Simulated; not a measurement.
# Sc10Sn6, PBE: a self-consistent calculation at fixed positions

Program: an electronic-structure code (development build), plane waves with its own PAW datasets. The cell matches entry 8104090 of the Crystallography Open Database, at 0.971 times its volume per atom.

## Input

Lengths are in Å, energies in eV and positions fractional. Keys for the starting density, mixing and convergence are left out.

```yaml
crystal:
  lattice:
    - [8.266739, 0.0, 0.0]
    - [-4.13337, 7.159207, 0.0]
    - [0.0, 0.0, 5.994866]
  atoms:
    - { symbol: Sc, position: [0.2376, 0.0, 0.25] }
    - { symbol: Sc, position: [0.2376, 0.2376, 0.75] }
    - { symbol: Sc, position: [0.0, 0.2376, 0.25] }
    - { symbol: Sc, position: [0.7624, 0.0, 0.75] }
    - { symbol: Sc, position: [0.7624, 0.7624, 0.25] }
    - { symbol: Sc, position: [0.0, 0.7624, 0.75] }
    - { symbol: Sc, position: [0.33333, 0.66667, 0.0] }
    - { symbol: Sc, position: [0.66666, 0.33333, 0.5] }
    - { symbol: Sc, position: [0.66667, 0.33333, 0.0] }
    - { symbol: Sc, position: [0.33334, 0.66667, 0.5] }
    - { symbol: Sn, position: [0.60493, 0.0, 0.25] }
    - { symbol: Sn, position: [0.60493, 0.60493, 0.75] }
    - { symbol: Sn, position: [0.0, 0.60493, 0.25] }
    - { symbol: Sn, position: [0.39507, 0.0, 0.75] }
    - { symbol: Sn, position: [0.39507, 0.39507, 0.25] }
    - { symbol: Sn, position: [0.0, 0.39507, 0.75] }
kpoints:
  mp_grid: { grid: [3, 3, 3], shift: [0.0, 0.0, 0.5] }
magnetization:
  spin_polarized: false
scf:
  occupations: { method: fermi_dirac }
  lower_state_search: "off"
hamiltonian:
  pseudopotentials: { kind: paw }
  xc: pbe
basis:
  ecutwfc: 420
```

## Result

- Free energy: -57514.1231 eV per cell, -3594.6327 eV per atom (its zero depends on the PAW datasets)
- Energy extrapolated to zero smearing: -57513.9419 eV per cell
- Valence electrons: 194
- k-points at the start of the run: 6
- Spin: not polarised

Electrons near each atom are the smooth valence density's integral over a sphere (radii in Å: Sc 1.40, Sn 1.40). The spheres may overlap, only waves up to 11 Å⁻¹ are summed, and the values aren't ionic charges.

| Atom | Electrons |
|---|---|
| Sc 1 | 9.48 |
| Sc 2 | 9.48 |
| Sc 3 | 9.48 |
| Sc 4 | 9.48 |
| Sc 5 | 9.48 |
| Sc 6 | 9.48 |
| Sc 7 | 9.64 |
| Sc 8 | 9.64 |
| Sc 9 | 9.64 |
| Sc 10 | 9.64 |
| Sn 11 | 12.54 |
| Sn 12 | 12.54 |
| Sn 13 | 12.54 |
| Sn 14 | 12.54 |
| Sn 15 | 12.54 |
| Sn 16 | 12.54 |

Long-wave Fourier components of the smooth valence density, as its integral over the cell times exp(-iG·r), in electrons:

| h k l | d, Å | Re | Im |
|---|---|---|---|
| 0 1 0 | 7.159 | -11.5 | 0.00 |
| 1 -1 0 | 7.159 | -11.5 | 0.00 |
| 1 0 0 | 7.159 | -11.5 | 0.00 |
| 1 -2 0 | 4.133 | -8.70 | 0.00 |
| 1 1 0 | 4.133 | -8.70 | 0.00 |
| 2 -1 0 | 4.133 | -8.70 | 0.00 |
| 0 2 0 | 3.580 | -0.41 | 0.00 |
| 2 -2 0 | 3.580 | -0.41 | 0.00 |
| 2 0 0 | 3.580 | -0.41 | 0.00 |
| 1 -2 1 | 3.403 | 14.3 | 0.00 |
| 1 -2 -1 | 3.403 | -14.3 | 0.00 |
| 1 1 1 | 3.403 | 14.3 | 0.00 |
| 1 1 -1 | 3.403 | -14.3 | 0.00 |
| 2 -1 1 | 3.403 | -14.3 | 0.00 |

This state isn't known to be the ground state.
